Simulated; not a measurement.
# Fe2YBF, a composed functional: a self-consistent calculation at fixed positions

Program: an electronic-structure code (development build), plane waves with its own PAW datasets. The cell is a crystal's, with a point defect. It was generated, and needn't be a real material.

## Input

Lengths are in Å, energies in eV and positions fractional. Keys for the starting density, mixing and convergence are left out.

```yaml
crystal:
  lattice:
    - [0.075641, 3.555394, -0.019416]
    - [3.696404, 0.075641, 0.079292]
    - [1.779193, 1.841676, -4.963362]
  atoms:
    - { symbol: Fe, position: [0.666455, 0.221826, 0.49755] }
    - { symbol: Fe, position: [0.207287, 0.810256, 0.509677] }
    - { symbol: "Y", position: [0.022653, 0.001162, 0.989802] }
    - { symbol: B, position: [0.331809, 0.405574, 0.205966] }
    - { symbol: F, position: [0.587875, 0.566512, 0.79104] }
kpoints:
  mp_grid: { grid: [4, 3, 2], shift: [0, 0, 0] }
magnetization:
  spin_polarized: false
scf:
  occupations: { method: fermi_dirac }
hamiltonian:
  pseudopotentials: { kind: paw }
  xc: { preset: r2scan0, exx: 0.136 }
basis:
  ecutwfc: 500
```

## Result

The hybrid ran on the mesh above. Its free energy and density were then corrected to a 5×5×4 mesh, by adding the change that an r2SCAN run showed between the two meshes.

- Free energy: -13789.0407 eV per cell, -2757.8081 eV per atom (its zero depends on the PAW datasets)
- Valence electrons: 53
- k-points at the start of the run: 14
- Spin: not polarised

Electrons near each atom are the smooth valence density's integral over a sphere (radii in Å: Fe 1.40, Y 1.40, B 1.15, F 0.96). The spheres may overlap, only waves up to 11 Å⁻¹ are summed, and the values aren't ionic charges.

| Atom | Electrons |
|---|---|
| Fe 1 | 15.84 |
| Fe 2 | 15.80 |
| Y 3 | 8.92 |
| B 4 | 2.59 |
| F 5 | 6.72 |

Long-wave Fourier components of the smooth valence density, as its integral over the cell times exp(-iG·r), in electrons:

| h k l | d, Å | Re | Im |
|---|---|---|---|
| 0 0 1 | 4.990 | -17.9 | 4.90 |
| 0 1 0 | 3.512 | 6.41 | 0.63 |
| 0 1 1 | 3.414 | -6.46 | -2.03 |
| 1 0 1 | 3.360 | 4.09 | -2.52 |
| 1 0 0 | 3.334 | -2.62 | -0.54 |
| 1 1 1 | 2.615 | -8.15 | -3.44 |
| 0 1 -1 | 2.526 | 0.18 | 4.02 |
| 1 -1 0 | 2.508 | -7.83 | -10.4 |
| 0 0 2 | 2.495 | 19.2 | 1.51 |
| 1 0 2 | 2.443 | 2.31 | -4.86 |
| 0 1 2 | 2.420 | 13.8 | -3.58 |
| 1 0 -1 | 2.414 | 7.38 | 3.89 |
| 1 1 0 | 2.337 | 23.3 | 1.44 |
| 1 1 2 | 2.296 | 20.0 | 8.21 |

This state isn't known to be the ground state.
